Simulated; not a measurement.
# SmB2Ru2, PBE: a self-consistent calculation at fixed positions

Program: an electronic-structure code (development build), plane waves with its own PAW datasets. The cell is a known structure type with other elements put in, at an estimated volume. It was generated, and needn't be a real material.

## Input

Lengths are in Å, energies in eV and positions fractional. Keys for the starting density, mixing and convergence are left out.

```yaml
crystal:
  lattice:
    - [0.0, 3.822511, 0.0]
    - [3.822511, 0.0, 0.0]
    - [1.911255, 1.911255, -4.426497]
  atoms:
    - { symbol: Sm, position: [0.0, 0.0, 0.0] }
    - { symbol: B, position: [0.375, 0.375, 0.25] }
    - { symbol: B, position: [0.625, 0.625, 0.75] }
    - { symbol: Ru, position: [0.75, 0.25, 0.5] }
    - { symbol: Ru, position: [0.25, 0.75, 0.5] }
kpoints:
  mp_grid: { grid: [5, 5, 4], shift: [0.0, 0.0, 0.5] }
magnetization:
  spin_polarized: false
scf:
  occupations: { method: fermi_dirac }
  lower_state_search: "off"
hamiltonian:
  pseudopotentials: { kind: paw }
  xc: pbe
basis:
  ecutwfc: 420
```

## Result

- Free energy: -20311.2073 eV per cell, -4062.2415 eV per atom (its zero depends on the PAW datasets)
- Energy extrapolated to zero smearing: -20310.8813 eV per cell
- Valence electrons: 54
- k-points at the start of the run: 30
- Spin: not polarised

Electrons near each atom are the smooth valence density's integral over a sphere (radii in Å: Sm 1.40, B 1.15, Ru 1.40). The spheres may overlap, only waves up to 11 Å⁻¹ are summed, and the values aren't ionic charges.

| Atom | Electrons |
|---|---|
| Sm 1 | 13.92 |
| B 2 | 2.94 |
| B 3 | 2.94 |
| Ru 4 | 15.63 |
| Ru 5 | 15.63 |

Long-wave Fourier components of the smooth valence density, as the integral over the cell of the density times exp(-iG·r), in electrons:

| h k l | d, Å | Re | Im |
|---|---|---|---|
| 0 0 1 | 4.426 | -13.4 | 0.00 |
| 0 1 0 | 3.509 | 7.56 | 0.00 |
| 0 1 1 | 3.509 | 7.56 | 0.00 |
| 1 0 0 | 3.509 | 7.56 | 0.00 |
| 1 0 1 | 3.509 | 7.56 | 0.00 |
| 1 -1 0 | 2.703 | -7.39 | 0.00 |
| 1 1 1 | 2.703 | -7.39 | 0.00 |
| 0 1 2 | 2.336 | 7.58 | 0.00 |
| 0 1 -1 | 2.336 | 7.58 | 0.00 |
| 1 0 2 | 2.336 | 7.58 | 0.00 |
| 1 0 -1 | 2.336 | 7.58 | 0.00 |
| 1 1 0 | 2.307 | 20.6 | 0.00 |
| 1 1 2 | 2.307 | 20.6 | 0.00 |
| 1 -1 1 | 2.307 | 20.6 | 0.00 |

This state isn't known to be the ground state. Spin polarisation was switched off, and a magnetic state may lie much lower.
